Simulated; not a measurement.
# V2F6, r2SCAN: a self-consistent calculation at fixed positions

Program: an electronic-structure code (development build), plane waves with its own PAW datasets. The cell matches entry 1000468 of the Crystallography Open Database, at 0.985 times its volume per atom.

## Input

Lengths are in Å, energies in eV and positions fractional. Keys for the starting density, mixing and convergence are left out.

```yaml
crystal:
  lattice:
    - [2.5713951, 1.48459257, 4.45747956]
    - [-2.5713951, 1.48459257, 4.45747956]
    - [0.0, -2.96919509, 4.45747956]
  atoms:
    - { symbol: V, position: [0.0, 0.0, 0.0], spin: 2.0 }
    - { symbol: V, position: [0.5, 0.5, 0.5], spin: 2.0 }
    - { symbol: F, position: [0.6501, 0.8499, 0.25] }
    - { symbol: F, position: [0.25, 0.6501, 0.8499] }
    - { symbol: F, position: [0.8499, 0.25, 0.6501] }
    - { symbol: F, position: [0.3499, 0.1501, 0.75] }
    - { symbol: F, position: [0.75, 0.3499, 0.1501] }
    - { symbol: F, position: [0.1501, 0.75, 0.3499] }
kpoints:
  mp_grid: { grid: [4, 4, 4], shift: [0.0, 0.0, 0.0] }
magnetization:
  spin_polarized: true
scf:
  occupations: { method: tetrahedron }
hamiltonian:
  pseudopotentials: { kind: paw }
  xc: r2scan
basis:
  ecutwfc: 500
```

## Result

- Free energy: -10701.4957 eV per cell, -1337.6870 eV per atom (its zero depends on the PAW datasets)
- Valence electrons: 68
- k-points at the start of the run: 36 (the crystal's symmetry wasn't imposed)
- Spin: collinear
- Total spin moment of the cell: about 4.0 μB

Electrons near each atom are the smooth valence density's integral over a sphere (radii in Å: V 1.40, F 0.96). The spheres may overlap, only waves up to 11 Å⁻¹ are summed, and the values aren't ionic charges. The spin moments are the program's own, from other spheres that don't overlap.

| Atom | Electrons | Spin moment, μB |
|---|---|---|
| V 1 | 12.95 | 1.54 |
| V 2 | 12.95 | 1.54 |
| F 3 | 6.79 | 0.01 |
| F 4 | 6.79 | 0.01 |
| F 5 | 6.79 | 0.02 |
| F 6 | 6.79 | 0.01 |
| F 7 | 6.79 | 0.01 |
| F 8 | 6.79 | 0.02 |

Long-wave Fourier components of the smooth valence density, as its integral over the cell times exp(-iG·r), in electrons:

| h k l | d, Å | Re | Im |
|---|---|---|---|
| 0 0 1 | 4.226 | -0.03 | 0.00 |
| 1 0 0 | 4.226 | 0.03 | 0.00 |
| 0 1 1 | 3.707 | 25.8 | 0.00 |
| 1 0 1 | 3.707 | 25.8 | 0.00 |
| 1 1 0 | 3.707 | 25.8 | 0.00 |
| 1 1 2 | 2.674 | 8.74 | 0.00 |
| 1 2 1 | 2.674 | 8.72 | 0.00 |
| 2 1 1 | 2.674 | 8.74 | 0.00 |
| 0 1 -1 | 2.571 | 1.51 | 0.00 |
| 1 0 -1 | 2.571 | 1.52 | 0.00 |
| 1 -1 0 | 2.571 | 1.51 | 0.00 |
| 1 2 2 | 2.293 | 0.04 | 0.00 |
| 2 2 1 | 2.293 | -0.04 | 0.00 |
| 2 2 2 | 2.229 | -13.8 | 0.00 |

This state isn't known to be the ground state.
